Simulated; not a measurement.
# S2O8Mn2, a composed functional: a self-consistent calculation at fixed positions

Program: an electronic-structure code (development build), plane waves with its own PAW datasets. The cell is a slab in vacuum. It was generated, and needn't be a real material.

## Input

Lengths are in Å, energies in eV and positions fractional. Keys for the starting density, mixing and convergence are left out.

```yaml
crystal:
  lattice:
    - [4.799593, 0.0, 0.0]
    - [-0.465571, 6.538934, 0.0]
    - [0.0, 0.0, 11.483603]
  atoms:
    - { symbol: S, position: [0.635123, 0.748434, 0.014405] }
    - { symbol: S, position: [0.214744, 0.242526, 0.131791] }
    - { symbol: O, position: [0.371808, 0.937425, 0.362443] }
    - { symbol: O, position: [0.082738, 0.439319, 0.169951] }
    - { symbol: O, position: [0.075934, 0.053331, 0.168758] }
    - { symbol: O, position: [0.371947, 0.554813, 0.363079] }
    - { symbol: Mn, position: [0.729665, 0.997121, 0.266412] }
    - { symbol: Mn, position: [0.722681, 0.500204, 0.271012] }
    - { symbol: O, position: [0.6196, 0.74517, 0.158266] }
    - { symbol: O, position: [0.821795, 0.248519, 0.376434] }
    - { symbol: O, position: [0.530204, 0.244574, 0.182262] }
    - { symbol: O, position: [0.916926, 0.749359, 0.352299] }
kpoints:
  mp_grid: { grid: [4, 3, 1], shift: [0.5, 0.0, 0.0] }
magnetization:
  spin_polarized: false
scf:
  occupations: { method: fermi_dirac, width: 0.1135 }
  lower_state_search: "off"
hamiltonian:
  pseudopotentials: { kind: paw }
  xc: { exchange: r2scan, correlation: pbe }
basis:
  ecutwfc: 500
```

## Result

- Free energy: -14146.0422 eV per cell, -1178.8369 eV per atom (its zero depends on the PAW datasets)
- Energy extrapolated to zero smearing: -14145.7275 eV per cell
- Valence electrons: 90
- k-points at the start of the run: 6
- Spin: not polarised

Electrons near each atom are the smooth valence density's integral over a sphere (radii in Å: S 1.32, O 0.95, Mn 1.40). The spheres may overlap, only waves up to 11 Å⁻¹ are summed, and the values aren't ionic charges.

| Atom | Electrons |
|---|---|
| S 1 | 5.44 |
| S 2 | 8.15 |
| O 3 | 5.24 |
| O 4 | 5.83 |
| O 5 | 6.02 |
| O 6 | 5.24 |
| Mn 7 | 14.34 |
| Mn 8 | 14.30 |
| O 9 | 5.68 |
| O 10 | 5.36 |
| O 11 | 5.81 |
| O 12 | 5.35 |

Long-wave Fourier components of the smooth valence density, as its integral over the cell times exp(-iG·r), in electrons:

| h k l | d, Å | Re | Im |
|---|---|---|---|
| 0 0 1 | 11.484 | 1.70 | -71.6 |
| 0 1 0 | 6.539 | 0.18 | 0.45 |
| 0 0 2 | 5.742 | -35.9 | 3.99 |
| 0 1 1 | 5.682 | -2.22 | -1.83 |
| 0 1 -1 | 5.682 | 3.35 | -1.38 |
| 1 0 0 | 4.787 | -5.73 | 23.1 |
| 1 0 1 | 4.419 | 19.6 | 0.77 |
| 1 0 -1 | 4.419 | -21.6 | -5.85 |
| 0 1 2 | 4.314 | -8.96 | 3.91 |
| 0 1 -2 | 4.314 | 8.41 | 5.89 |
| 1 -1 0 | 4.001 | 6.43 | 5.34 |
| 0 0 3 | 3.828 | 5.74 | 9.26 |
| 1 -1 1 | 3.778 | 12.3 | 0.02 |
| 1 -1 -1 | 3.778 | 8.10 | 7.29 |

This state isn't known to be the ground state.
